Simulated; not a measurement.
# Li2Mn4Cl8, LDA +U: a self-consistent calculation at fixed positions

Program: an electronic-structure code (development build), plane waves with its own PAW datasets. The cell is a known structure type with other elements put in, at an estimated volume. It was generated, and needn't be a real material.

## Input

Lengths are in Å, energies in eV and positions fractional. Keys for the starting density, mixing and convergence are left out.

```yaml
crystal:
  lattice:
    - [0.0, 5.25211496, 5.25211496]
    - [5.25211496, 0.0, 5.25211496]
    - [5.25211496, 5.25211496, 0.0]
  atoms:
    - { symbol: Li, position: [0.125, 0.125, 0.125], spin: 0.0 }
    - { symbol: Li, position: [0.875, 0.875, 0.875], spin: 0.0 }
    - { symbol: Mn, position: [0.5, 0.5, 0.5], spin: 4.5 }
    - { symbol: Mn, position: [0.0, 0.5, 0.5], spin: 4.5 }
    - { symbol: Mn, position: [0.5, 0.5, 0.0], spin: 4.5 }
    - { symbol: Mn, position: [0.5, 0.0, 0.5], spin: 4.5 }
    - { symbol: Cl, position: [0.26345, 0.26345, 0.26345], spin: 0.0 }
    - { symbol: Cl, position: [0.29035, 0.73655, 0.73655], spin: 0.0 }
    - { symbol: Cl, position: [0.26345, 0.26345, 0.70965], spin: 0.0 }
    - { symbol: Cl, position: [0.73655, 0.29035, 0.73655], spin: 0.0 }
    - { symbol: Cl, position: [0.70965, 0.26345, 0.26345], spin: 0.0 }
    - { symbol: Cl, position: [0.73655, 0.73655, 0.73655], spin: 0.0 }
    - { symbol: Cl, position: [0.26345, 0.70965, 0.26345], spin: 0.0 }
    - { symbol: Cl, position: [0.73655, 0.73655, 0.29035], spin: 0.0 }
kpoints:
  mp_grid: { grid: [3, 3, 3], shift: [0.0, 0.0, 0.0] }
magnetization:
  spin_polarized: true
scf:
  occupations: { method: fermi_dirac, width: 0.0165 }
  lower_state_search: full
hamiltonian:
  pseudopotentials: { kind: paw }
  xc: lda
  hubbard:
    projectors: all-electron-ortho-atomic
    sites: [{ species: Mn, l: d, u_eff: 6.42 }]
basis:
  ecutwfc: 420
```

## Result

- Free energy: -24126.7090 eV per cell, -1723.3364 eV per atom (its zero depends on the PAW datasets)
- Energy extrapolated to zero smearing: -24126.7090 eV per cell
- Valence electrons: 122
- k-points at the start of the run: 14 (the crystal's symmetry wasn't imposed)
- Spin: collinear
- Total spin moment of the cell: about 10.0 μB

Electrons near each atom are the smooth valence density's integral over a sphere (radii in Å: Li 1.40, Mn 1.40, Cl 1.28). The spheres may overlap, only waves up to 11 Å⁻¹ are summed, and the values aren't ionic charges. The spin moments are the program's own, from other spheres that don't overlap.

| Atom | Electrons | Spin moment, μB |
|---|---|---|
| Li 1 | 2.56 | 0.00 |
| Li 2 | 2.56 | 0.00 |
| Mn 3 | 14.35 | -3.54 |
| Mn 4 | 13.97 | 4.46 |
| Mn 5 | 13.98 | 4.46 |
| Mn 6 | 14.35 | 3.55 |
| Cl 7 | 6.29 | 0.04 |
| Cl 8 | 6.29 | 0.02 |
| Cl 9 | 6.29 | 0.02 |
| Cl 10 | 6.29 | 0.03 |
| Cl 11 | 6.29 | 0.02 |
| Cl 12 | 6.29 | 0.04 |
| Cl 13 | 6.29 | 0.03 |
| Cl 14 | 6.29 | 0.02 |

Long-wave Fourier components of the smooth valence density, as its integral over the cell times exp(-iG·r), in electrons:

| h k l | d, Å | Re | Im |
|---|---|---|---|
| 0 0 1 | 6.065 | -29.6 | 0.00 |
| 0 1 0 | 6.065 | -29.2 | 0.00 |
| 1 0 0 | 6.065 | -29.6 | 0.00 |
| 1 1 1 | 6.065 | 29.1 | 0.00 |
| 1 0 1 | 5.252 | 0.67 | 0.00 |
| 0 1 -1 | 3.714 | 5.00 | 0.00 |
| 1 0 -1 | 3.714 | 5.71 | 0.00 |
| 1 1 2 | 3.714 | -5.00 | 0.00 |
| 1 2 1 | 3.714 | -4.57 | 0.00 |
| 1 -1 0 | 3.714 | 5.00 | 0.00 |
| 2 1 1 | 3.714 | -5.00 | 0.00 |
| 0 1 2 | 3.167 | -22.4 | 0.00 |
| 0 2 1 | 3.167 | -22.9 | 0.00 |
| 1 0 2 | 3.167 | -22.9 | 0.00 |

This state isn't known to be the ground state.
